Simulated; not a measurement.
# O6Co2Ba2, r2SCAN: a self-consistent calculation at fixed positions

Program: an electronic-structure code (development build), plane waves with its own PAW datasets. The cell is a slab in vacuum. It was generated, and needn't be a real material.

## Input

Lengths are in Å, energies in eV and positions fractional. Keys for the starting density, mixing and convergence are left out.

```yaml
crystal:
  lattice:
    - [4.730753, 0.0, 0.0]
    - [0.165706, 5.786095, 0.0]
    - [0.0, 0.0, 21.03134948]
  atoms:
    - { symbol: O, position: [0.497252, 0.317972, 0.40632335] }
    - { symbol: O, position: [0.504761, 0.868489, 0.40415856] }
    - { symbol: O, position: [0.513701, 0.120027, 0.5037033] }
    - { symbol: Co, position: [0.259319, 0.12041, 0.43581262] }
    - { symbol: Co, position: [0.736506, 0.122325, 0.43928859] }
    - { symbol: Ba, position: [0.49824, 0.609382, 0.51186743] }
    - { symbol: Ba, position: [0.001961, 0.10707, 0.58697331] }
    - { symbol: O, position: [0.00292, 0.885462, 0.47005679] }
    - { symbol: O, position: [0.995495, 0.328241, 0.47497082] }
    - { symbol: O, position: [0.005004, 0.606034, 0.59584144] }
kpoints:
  mp_grid: { grid: [4, 3, 1], shift: [0.5, 0.5, 0.0] }
magnetization:
  spin_polarized: false
scf:
  occupations: { method: fermi_dirac }
  lower_state_search: "off"
hamiltonian:
  pseudopotentials: { kind: paw }
  xc: r2scan
efield:
  axis: 3
  dipole_correction: true
basis:
  ecutwfc: 500
```

## Result

- Free energy: -25600.5958 eV per cell, -2560.0596 eV per atom (its zero depends on the PAW datasets)
- Energy extrapolated to zero smearing: -25600.4243 eV per cell
- Valence electrons: 90
- k-points at the start of the run: 6
- Spin: not polarised

Electrons near each atom are the smooth valence density's integral over a sphere (radii in Å: O 0.95, Co 1.39, Ba 1.40). The spheres may overlap, only waves up to 11 Å⁻¹ are summed, and the values aren't ionic charges.

| Atom | Electrons |
|---|---|
| O 1 | 5.73 |
| O 2 | 5.50 |
| O 3 | 5.74 |
| Co 4 | 17.96 |
| Co 5 | 18.41 |
| Ba 6 | 7.33 |
| Ba 7 | 7.32 |
| O 8 | 5.58 |
| O 9 | 5.64 |
| O 10 | 5.45 |

Long-wave Fourier components of the smooth valence density, as its integral over the cell times exp(-iG·r), in electrons:

| h k l | d, Å | Re | Im |
|---|---|---|---|
| 0 0 1 | 21.031 | -81.7 | -12.5 |
| 0 0 2 | 10.516 | 59.7 | 23.1 |
| 0 0 3 | 7.010 | -31.2 | -30.3 |
| 0 1 0 | 5.786 | 24.4 | -23.1 |
| 0 1 1 | 5.579 | -31.0 | 11.5 |
| 0 1 -1 | 5.579 | -13.7 | 31.2 |
| 0 0 4 | 5.258 | 4.51 | 32.9 |
| 0 1 2 | 5.069 | 32.6 | 1.12 |
| 0 1 -2 | 5.069 | 1.22 | -34.2 |
| 1 0 0 | 4.729 | -1.72 | 0.24 |
| 1 0 1 | 4.614 | 1.58 | 10.5 |
| 1 0 -1 | 4.614 | 1.82 | -11.2 |
| 0 1 3 | 4.463 | -28.9 | -12.3 |
| 0 1 -3 | 4.463 | 10.6 | 31.7 |

This state isn't known to be the ground state.
